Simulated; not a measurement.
# RbTe, a composed functional: a self-consistent calculation at fixed positions

Program: an electronic-structure code (development build), plane waves with its own PAW datasets. The cell is a known structure type with other elements put in, at an estimated volume. It was generated, and needn't be a real material.

## Input

Lengths are in Å, energies in eV and positions fractional. Keys for the starting density, mixing and convergence are left out.

```yaml
crystal:
  lattice:
    - [0.0, 3.406407, 3.406407]
    - [3.406407, 0.0, 3.406407]
    - [3.406407, 3.406407, 0.0]
  atoms:
    - { symbol: Rb, position: [0.0, 0.0, 0.0] }
    - { symbol: Te, position: [0.25, 0.25, 0.25] }
kpoints:
  mp_grid: { grid: [5, 5, 5], shift: [0.0, 0.0, 0.0] }
magnetization:
  spin_polarized: false
scf:
  occupations: { method: gaussian, width: 0.0174 }
  lower_state_search: "off"
hamiltonian:
  pseudopotentials: { kind: paw }
  xc: { exchange: r2scan, correlation: pbe }
basis:
  ecutwfc: 500
```

## Result

- Free energy: -10270.8271 eV per cell, -5135.4135 eV per atom (its zero depends on the PAW datasets)
- Energy extrapolated to zero smearing: -10270.8253 eV per cell
- Valence electrons: 25
- k-points at the start of the run: 10
- Spin: not polarised

Electrons near each atom are the smooth valence density's integral over a sphere (radii in Å: Rb 1.40, Te 1.40). The spheres may overlap, only waves up to 11 Å⁻¹ are summed, and the values aren't ionic charges.

| Atom | Electrons |
|---|---|
| Rb 1 | 7.65 |
| Te 2 | 14.20 |

Long-wave Fourier components of the smooth valence density, as its integral over the cell times exp(-iG·r), in electrons:

| h k l | d, Å | Re | Im |
|---|---|---|---|
| 0 0 1 | 3.933 | 5.48 | -11.6 |
| 0 1 0 | 3.933 | 5.48 | -11.6 |
| 1 0 0 | 3.933 | 5.48 | -11.6 |
| 1 1 1 | 3.933 | 5.48 | 11.6 |
| 0 1 1 | 3.406 | -5.57 | 0.00 |
| 1 0 1 | 3.406 | -5.57 | 0.00 |
| 1 1 0 | 3.406 | -5.57 | 0.00 |
| 0 1 -1 | 2.409 | 10.4 | 0.00 |
| 1 0 -1 | 2.409 | 10.4 | 0.00 |
| 1 1 2 | 2.409 | 10.4 | 0.00 |
| 1 2 1 | 2.409 | 10.4 | 0.00 |
| 1 -1 0 | 2.409 | 10.4 | 0.00 |
| 2 1 1 | 2.409 | 10.4 | 0.00 |
| 0 1 2 | 2.054 | 2.01 | 6.16 |

This state isn't known to be the ground state.
